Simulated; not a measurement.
# NaZn4Re3, r2SCAN: a self-consistent calculation at fixed positions

Program: an electronic-structure code (development build), plane waves with its own PAW datasets. The cell is a known structure type with other elements put in, then strained and with its atoms displaced. It was generated, and needn't be a real material.

## Input

Lengths are in Å, energies in eV and positions fractional. Keys for the starting density, mixing and convergence are left out.

```yaml
crystal:
  lattice:
    - [2.009983, 3.509388, -0.035952]
    - [-1.984717, 3.494801, 0.027602]
    - [-0.175383, -2.347393, 10.71141]
  atoms:
    - { symbol: Na, position: [0.530456, 0.523315, 0.499138] }
    - { symbol: Zn, position: [0.077958, 0.081317, 0.264163] }
    - { symbol: Zn, position: [0.875586, 0.924234, 0.714697] }
    - { symbol: Zn, position: [0.336208, 0.301308, 0.908523] }
    - { symbol: Zn, position: [0.724552, 0.676035, 0.106044] }
    - { symbol: Re, position: [0.216596, 0.263526, 0.671075] }
    - { symbol: Re, position: [0.779131, 0.870174, 0.327538] }
    - { symbol: Re, position: [0.025446, 0.023551, 0.000892] }
kpoints:
  mp_grid: { grid: [5, 5, 2], shift: [0.0, 0.5, 0.0] }
magnetization:
  spin_polarized: false
scf:
  occupations: { method: fermi_dirac }
  lower_state_search: "off"
hamiltonian:
  pseudopotentials: { kind: paw }
  xc: r2scan
basis:
  ecutwfc: 500
```

## Result

- Free energy: -47418.9554 eV per cell, -5927.3694 eV per atom (its zero depends on the PAW datasets)
- Energy extrapolated to zero smearing: -47418.7617 eV per cell
- Valence electrons: 102
- k-points at the start of the run: 26
- Spin: not polarised

Electrons near each atom are the smooth valence density's integral over a sphere (radii in Å: Na 1.40, Zn 1.40, Re 1.40). The spheres may overlap, only waves up to 11 Å⁻¹ are summed, and the values aren't ionic charges.

| Atom | Electrons |
|---|---|
| Na 1 | 8.51 |
| Zn 2 | 12.08 |
| Zn 3 | 11.90 |
| Zn 4 | 11.61 |
| Zn 5 | 11.66 |
| Re 6 | 13.63 |
| Re 7 | 13.75 |
| Re 8 | 13.55 |

Long-wave Fourier components of the smooth valence density, as its integral over the cell times exp(-iG·r), in electrons:

| h k l | d, Å | Re | Im |
|---|---|---|---|
| 0 0 1 | 10.705 | 7.38 | -1.29 |
| 0 0 2 | 5.352 | -6.60 | -3.45 |
| 0 0 3 | 3.568 | 24.7 | 2.34 |
| 1 1 -1 | 3.482 | 12.9 | 1.08 |
| 1 0 0 | 3.449 | 14.3 | 3.21 |
| 0 1 0 | 3.448 | 16.9 | -3.69 |
| 1 0 -1 | 3.421 | -8.23 | -0.09 |
| 1 1 0 | 3.420 | -4.82 | 3.81 |
| 0 1 -1 | 3.363 | -9.78 | 2.89 |
| 1 1 -2 | 3.212 | 24.3 | -11.5 |
| 0 1 1 | 3.207 | 19.6 | -7.59 |
| 1 0 1 | 3.160 | 20.9 | -6.14 |
| 1 0 -2 | 3.097 | -19.6 | 1.61 |
| 1 1 1 | 3.072 | -18.0 | -6.51 |

This state isn't known to be the ground state.
